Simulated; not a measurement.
# Cl6As2, PBE: a self-consistent calculation at fixed positions

Program: an electronic-structure code (development build), plane waves with its own PAW datasets. The cell is disordered. It was generated, and needn't be a real material.

## Input

Lengths are in Å, energies in eV and positions fractional. Keys for the starting density, mixing and convergence are left out.

```yaml
crystal:
  lattice:
    - [5.476971, -0.520067, -0.254533]
    - [1.265452, 5.490089, -0.258492]
    - [0.682867, 0.334321, 6.413119]
  atoms:
    - { symbol: Cl, position: [0.538535, 0.658046, 0.816943] }
    - { symbol: Cl, position: [0.239847, 0.889279, 0.514684] }
    - { symbol: Cl, position: [0.218626, 0.183831, 0.850093] }
    - { symbol: Cl, position: [0.520285, 0.971074, 0.152718] }
    - { symbol: Cl, position: [0.812286, 0.689588, 0.439411] }
    - { symbol: Cl, position: [0.029859, 0.671534, 0.876161] }
    - { symbol: As, position: [0.367587, 0.488852, 0.229085] }
    - { symbol: As, position: [0.921752, 0.216351, 0.250838] }
kpoints:
  mp_grid: { grid: [4, 3, 3], shift: [0.0, 0.0, 0.5] }
magnetization:
  spin_polarized: false
scf:
  occupations: { method: fermi_dirac }
  lower_state_search: "off"
hamiltonian:
  pseudopotentials: { kind: paw }
  xc: pbe
basis:
  ecutwfc: 420
```

## Result

- Free energy: -16184.5267 eV per cell, -2023.0658 eV per atom (its zero depends on the PAW datasets)
- Energy extrapolated to zero smearing: -16184.3928 eV per cell
- Valence electrons: 72
- k-points at the start of the run: 19
- Spin: not polarised

Electrons near each atom are the smooth valence density's integral over a sphere (radii in Å: Cl 1.28, As 1.40). The spheres may overlap, only waves up to 11 Å⁻¹ are summed, and the values aren't ionic charges.

| Atom | Electrons |
|---|---|
| Cl 1 | 5.99 |
| Cl 2 | 6.03 |
| Cl 3 | 6.01 |
| Cl 4 | 6.06 |
| Cl 5 | 6.04 |
| Cl 6 | 5.99 |
| As 7 | 13.30 |
| As 8 | 13.29 |

Long-wave Fourier components of the smooth valence density, as its integral over the cell times exp(-iG·r), in electrons:

| h k l | d, Å | Re | Im |
|---|---|---|---|
| 0 0 1 | 6.447 | 3.89 | -18.5 |
| 0 1 0 | 5.588 | -5.80 | 1.09 |
| 1 0 0 | 5.451 | 0.79 | -8.33 |
| 1 0 1 | 4.271 | -0.84 | -2.52 |
| 0 1 1 | 4.269 | -15.7 | -1.10 |
| 1 1 0 | 4.188 | 4.44 | -6.21 |
| 0 1 -1 | 4.178 | 10.8 | -8.57 |
| 1 0 -1 | 4.062 | -6.69 | -3.66 |
| 1 -1 0 | 3.668 | 6.03 | 11.5 |
| 1 1 1 | 3.605 | 0.12 | -6.77 |
| 1 1 -1 | 3.427 | -5.68 | 14.3 |
| 0 0 2 | 3.224 | -18.8 | 6.13 |
| 1 -1 1 | 3.216 | 17.7 | 6.58 |
| 1 -1 -1 | 3.161 | -17.0 | 4.45 |

This state isn't known to be the ground state.
